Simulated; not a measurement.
# Ga3Sr, r2SCAN0: a self-consistent calculation at fixed positions

Program: an electronic-structure code (development build), plane waves with its own PAW datasets. The cell is a known structure type with other elements put in, then strained and with its atoms displaced. It was generated, and needn't be a real material.

## Input

Lengths are in Å, energies in eV and positions fractional. Keys for the starting density, mixing and convergence are left out.

```yaml
crystal:
  lattice:
    - [4.418006, 0.01985, -0.066224]
    - [0.01985, 4.449422, -0.015279]
    - [-0.066224, -0.015279, 4.392224]
  atoms:
    - { symbol: Ga, position: [0.014829, 0.50206, 0.470504] }
    - { symbol: Ga, position: [0.517377, 0.978461, 0.51598] }
    - { symbol: Ga, position: [0.517296, 0.531226, 0.999836] }
    - { symbol: Sr, position: [0.016269, 0.0058, 0.971628] }
kpoints:
  mp_grid: { grid: [3, 3, 3], shift: [0, 0, 0] }
magnetization:
  spin_polarized: false
scf:
  occupations: { method: fermi_dirac }
hamiltonian:
  pseudopotentials: { kind: paw }
  xc: r2scan0
basis:
  ecutwfc: 500
```

## Result

The hybrid ran on the mesh above. Its free energy and density were then corrected to a 4×4×4 mesh, by adding the change that an r2SCAN run showed between the two meshes.

- Free energy: -14922.6585 eV per cell, -3730.6646 eV per atom (its zero depends on the PAW datasets)
- Valence electrons: 49
- k-points at the start of the run: 14
- Spin: not polarised

Electrons near each atom are the smooth valence density's integral over a sphere (radii in Å: Ga 1.40, Sr 1.40). The spheres may overlap, only waves up to 11 Å⁻¹ are summed, and the values aren't ionic charges.

| Atom | Electrons |
|---|---|
| Ga 1 | 11.85 |
| Ga 2 | 11.85 |
| Ga 3 | 11.85 |
| Sr 4 | 8.28 |

Long-wave Fourier components of the smooth valence density, as its integral over the cell times exp(-iG·r), in electrons:

| h k l | d, Å | Re | Im |
|---|---|---|---|
| 0 1 0 | 4.449 | -3.95 | 3.45 |
| 1 0 0 | 4.416 | -4.03 | 0.66 |
| 0 0 1 | 4.391 | -3.97 | 0.30 |
| 1 0 -1 | 3.162 | -4.23 | 2.17 |
| 1 1 0 | 3.148 | -4.84 | -2.73 |
| 0 1 -1 | 3.136 | -4.32 | -3.21 |
| 1 -1 0 | 3.121 | -4.17 | 3.49 |
| 0 1 1 | 3.115 | -4.49 | 3.76 |
| 1 0 1 | 3.068 | -4.62 | -1.43 |
| 1 1 -1 | 2.591 | 27.7 | -4.99 |
| 1 -1 -1 | 2.564 | 27.9 | -3.50 |
| 1 1 1 | 2.527 | 27.7 | -2.29 |
| 1 -1 1 | 2.524 | 27.5 | -0.78 |
| 0 2 0 | 2.225 | 24.5 | -1.26 |

This state isn't known to be the ground state.
